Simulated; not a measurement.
# Sc2Fe2O6, r2SCAN: a self-consistent calculation at fixed positions

Program: an electronic-structure code (development build), plane waves with its own PAW datasets. The cell is a slab in vacuum. It was generated, and needn't be a real material.

## Input

Lengths are in Å, energies in eV and positions fractional. Keys for the starting density, mixing and convergence are left out.

```yaml
crystal:
  lattice:
    - [5.684496, 0.0, 0.0]
    - [-2.670613, 4.503138, 0.0]
    - [0.0, 0.0, 21.13555566]
  atoms:
    - { symbol: Sc, position: [0.421613, 0.456036, 0.55247981] }
    - { symbol: Sc, position: [0.08335, 0.831838, 0.44125933] }
    - { symbol: Fe, position: [0.846415, 0.21434, 0.5010833], spin: 4.0 }
    - { symbol: Fe, position: [0.477083, 0.506973, 0.40216591], spin: -4.0 }
    - { symbol: O, position: [0.044173, 0.472328, 0.59783409] }
    - { symbol: O, position: [0.105917, 0.044412, 0.54144631] }
    - { symbol: O, position: [0.208396, 0.537569, 0.47358667] }
    - { symbol: O, position: [0.69062, 0.462375, 0.48947116] }
    - { symbol: O, position: [0.779449, 0.967929, 0.43596779] }
    - { symbol: O, position: [0.588072, 0.932425, 0.5799589] }
kpoints:
  mp_grid: { grid: [4, 4, 1], shift: [0.0, 0.5, 0.0] }
magnetization:
  spin_polarized: true
scf:
  occupations: { method: methfessel_paxton, width: 0.0311 }
hamiltonian:
  pseudopotentials: { kind: paw }
  xc: r2scan
efield:
  axis: 3
  dipole_correction: true
basis:
  ecutwfc: 500
```

## Result

- Free energy: -16661.6797 eV per cell, -1666.1680 eV per atom (its zero depends on the PAW datasets)
- Energy extrapolated to zero smearing: -16661.6797 eV per cell
- Valence electrons: 90
- k-points at the start of the run: 8
- Spin: collinear
- Total spin moment of the cell: about 2.0 μB

Electrons near each atom are the smooth valence density's integral over a sphere (radii in Å: Sc 1.40, Fe 1.40, O 0.95). The spheres may overlap, only waves up to 11 Å⁻¹ are summed, and the values aren't ionic charges. The spin moments are the program's own, from other spheres that don't overlap.

| Atom | Electrons | Spin moment, μB |
|---|---|---|
| Sc 1 | 9.72 | -0.01 |
| Sc 2 | 9.41 | -0.01 |
| Fe 3 | 15.93 | 3.52 |
| Fe 4 | 14.88 | -3.44 |
| O 5 | 5.30 | 1.08 |
| O 6 | 5.58 | 0.20 |
| O 7 | 5.70 | 0.00 |
| O 8 | 5.72 | 0.02 |
| O 9 | 5.68 | 0.04 |
| O 10 | 5.36 | 0.94 |

Long-wave Fourier components of the smooth valence density, as the integral over the cell of the density times exp(-iG·r), in electrons:

| h k l | d, Å | Re | Im |
|---|---|---|---|
| 0 0 1 | 21.136 | -82.3 | -5.18 |
| 0 0 2 | 10.568 | 62.0 | 8.31 |
| 0 0 3 | 7.045 | -35.9 | -8.42 |
| 0 0 4 | 5.284 | 11.9 | 5.92 |
| 1 0 0 | 4.889 | -0.44 | 4.31 |
| 1 0 1 | 4.763 | -0.70 | -0.40 |
| 1 0 -1 | 4.763 | -1.89 | -9.19 |
| 1 -1 0 | 4.724 | 9.59 | 15.3 |
| 1 -1 1 | 4.610 | -10.3 | -22.5 |
| 1 -1 -1 | 4.610 | -5.01 | -5.21 |
| 0 1 0 | 4.503 | -14.4 | -6.75 |
| 1 0 2 | 4.437 | 4.45 | 0.17 |
| 1 0 -2 | 4.437 | 7.00 | 11.9 |
| 0 1 1 | 4.404 | 15.8 | 10.9 |

This state isn't known to be the ground state.
